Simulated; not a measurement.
# NiPtCl6, r2SCAN: a self-consistent calculation at fixed positions

Program: an electronic-structure code (development build), plane waves with its own PAW datasets. The cell is a known structure type with other elements put in, at an estimated volume. It was generated, and needn't be a real material.

## Input

Lengths are in Å, energies in eV and positions fractional. Keys for the starting density, mixing and convergence are left out.

```yaml
crystal:
  lattice:
    - [6.399274, 0.0, 0.0]
    - [-3.199637, 5.541939, 0.0]
    - [0.0, -3.694622, 6.061401]
  atoms:
    - { symbol: Ni, position: [0.0, 0.0, 0.0] }
    - { symbol: Pt, position: [0.5, 0.0, 0.5] }
    - { symbol: Cl, position: [0.2743, 0.1651, 0.7361] }
    - { symbol: Cl, position: [0.571, 0.8453, 0.7361] }
    - { symbol: Cl, position: [0.8908, 0.4618, 0.7361] }
    - { symbol: Cl, position: [0.7257, 0.8349, 0.2639] }
    - { symbol: Cl, position: [0.429, 0.1547, 0.2639] }
    - { symbol: Cl, position: [0.1092, 0.5382, 0.2639] }
kpoints:
  mp_grid: { grid: [4, 4, 3], shift: [0.0, 0.5, 0.5] }
magnetization:
  spin_polarized: false
scf:
  occupations: { method: gaussian, width: 0.2688 }
  lower_state_search: "off"
hamiltonian:
  pseudopotentials: { kind: paw }
  xc: r2scan
basis:
  ecutwfc: 500
```

## Result

- Free energy: -24885.6903 eV per cell, -3110.7113 eV per atom (its zero depends on the PAW datasets)
- Energy extrapolated to zero smearing: -24885.5360 eV per cell
- Valence electrons: 78
- k-points at the start of the run: 24
- Spin: not polarised

Electrons near each atom are the smooth valence density's integral over a sphere (radii in Å: Ni 1.38, Pt 1.40, Cl 1.28). The spheres may overlap, only waves up to 11 Å⁻¹ are summed, and the values aren't ionic charges.

| Atom | Electrons |
|---|---|
| Ni 1 | 16.65 |
| Pt 2 | 16.75 |
| Cl 3 | 6.10 |
| Cl 4 | 6.10 |
| Cl 5 | 6.10 |
| Cl 6 | 6.10 |
| Cl 7 | 6.10 |
| Cl 8 | 6.10 |

Long-wave Fourier components of the smooth valence density, as its integral over the cell times exp(-iG·r), in electrons:

| h k l | d, Å | Re | Im |
|---|---|---|---|
| 0 0 1 | 6.061 | -2.23 | 0.00 |
| 0 1 -1 | 5.301 | -1.98 | 0.00 |
| 1 0 0 | 5.301 | -1.98 | 0.00 |
| 1 -1 0 | 5.301 | -1.98 | 0.00 |
| 1 0 -1 | 4.732 | 30.8 | 0.00 |
| 1 -1 1 | 4.732 | 30.8 | 0.00 |
| 0 1 0 | 4.732 | 30.8 | 0.00 |
| 0 1 -2 | 3.515 | 25.7 | 0.00 |
| 1 0 1 | 3.515 | 25.7 | 0.00 |
| 1 -1 -1 | 3.515 | 25.7 | 0.00 |
| 2 -1 0 | 3.200 | 14.2 | 0.00 |
| 1 1 -1 | 3.200 | 14.2 | 0.00 |
| 1 -2 1 | 3.200 | 14.2 | 0.00 |
| 1 0 -2 | 3.041 | 4.66 | 0.00 |

This state isn't known to be the ground state.
